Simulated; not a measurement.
# H4La2, PBE: a self-consistent calculation at fixed positions

Program: an electronic-structure code (development build), plane waves with its own PAW datasets. The cell is disordered. It was generated, and needn't be a real material.

## Input

Lengths are in Å, energies in eV and positions fractional. Keys for the starting density, mixing and convergence are left out.

```yaml
crystal:
  lattice:
    - [4.585824, -0.07441, -0.268012]
    - [0.709354, 4.748872, -0.299743]
    - [0.765936, -0.599628, 4.737908]
  atoms:
    - { symbol: H, position: [0.440856, 0.619894, 0.827548] }
    - { symbol: H, position: [0.240912, 0.43917, 0.671366] }
    - { symbol: H, position: [0.286189, 0.887347, 0.90163] }
    - { symbol: H, position: [0.762523, 0.391738, 0.428058] }
    - { symbol: La, position: [0.427334, 0.846358, 0.380891] }
    - { symbol: La, position: [0.822157, 0.224061, 0.902051] }
kpoints:
  mp_grid: { grid: [4, 4, 4], shift: [0.5, 0.0, 0.5] }
magnetization:
  spin_polarized: false
scf:
  occupations: { method: fermi_dirac }
  lower_state_search: "off"
hamiltonian:
  pseudopotentials: { kind: paw }
  xc: pbe
basis:
  ecutwfc: 420
```

## Result

- Free energy: -12563.3366 eV per cell, -2093.8894 eV per atom (its zero depends on the PAW datasets)
- Energy extrapolated to zero smearing: -12563.2834 eV per cell
- Valence electrons: 26
- k-points at the start of the run: 32
- Spin: not polarised

Electrons near each atom are the smooth valence density's integral over a sphere (radii in Å: H 0.66, La 1.40). The spheres may overlap, only waves up to 11 Å⁻¹ are summed, and the values aren't ionic charges.

| Atom | Electrons |
|---|---|
| H 1 | 0.58 |
| H 2 | 0.57 |
| H 3 | 0.62 |
| H 4 | 0.60 |
| La 5 | 8.18 |
| La 6 | 8.18 |

Long-wave Fourier components of the smooth valence density, as its integral over the cell times exp(-iG·r), in electrons:

| h k l | d, Å | Re | Im |
|---|---|---|---|
| 0 0 1 | 4.736 | 0.45 | 0.98 |
| 0 1 0 | 4.692 | 3.48 | -0.85 |
| 1 0 0 | 4.515 | -3.86 | 1.92 |
| 0 1 -1 | 3.673 | -5.64 | -4.11 |
| 1 1 0 | 3.537 | 5.31 | -7.53 |
| 1 0 1 | 3.498 | 2.16 | 7.78 |
| 1 0 -1 | 3.078 | 5.40 | 0.44 |
| 0 1 1 | 3.073 | 3.94 | -6.27 |
| 1 -1 0 | 3.029 | -7.20 | 4.46 |
| 1 1 -1 | 2.880 | 5.72 | -1.27 |
| 1 -1 1 | 2.819 | -1.05 | 1.28 |
| 1 1 1 | 2.790 | 1.53 | 3.80 |
| 0 0 2 | 2.368 | 0.97 | 5.77 |
| 1 -1 -1 | 2.348 | 0.85 | -0.30 |

This state isn't known to be the ground state.
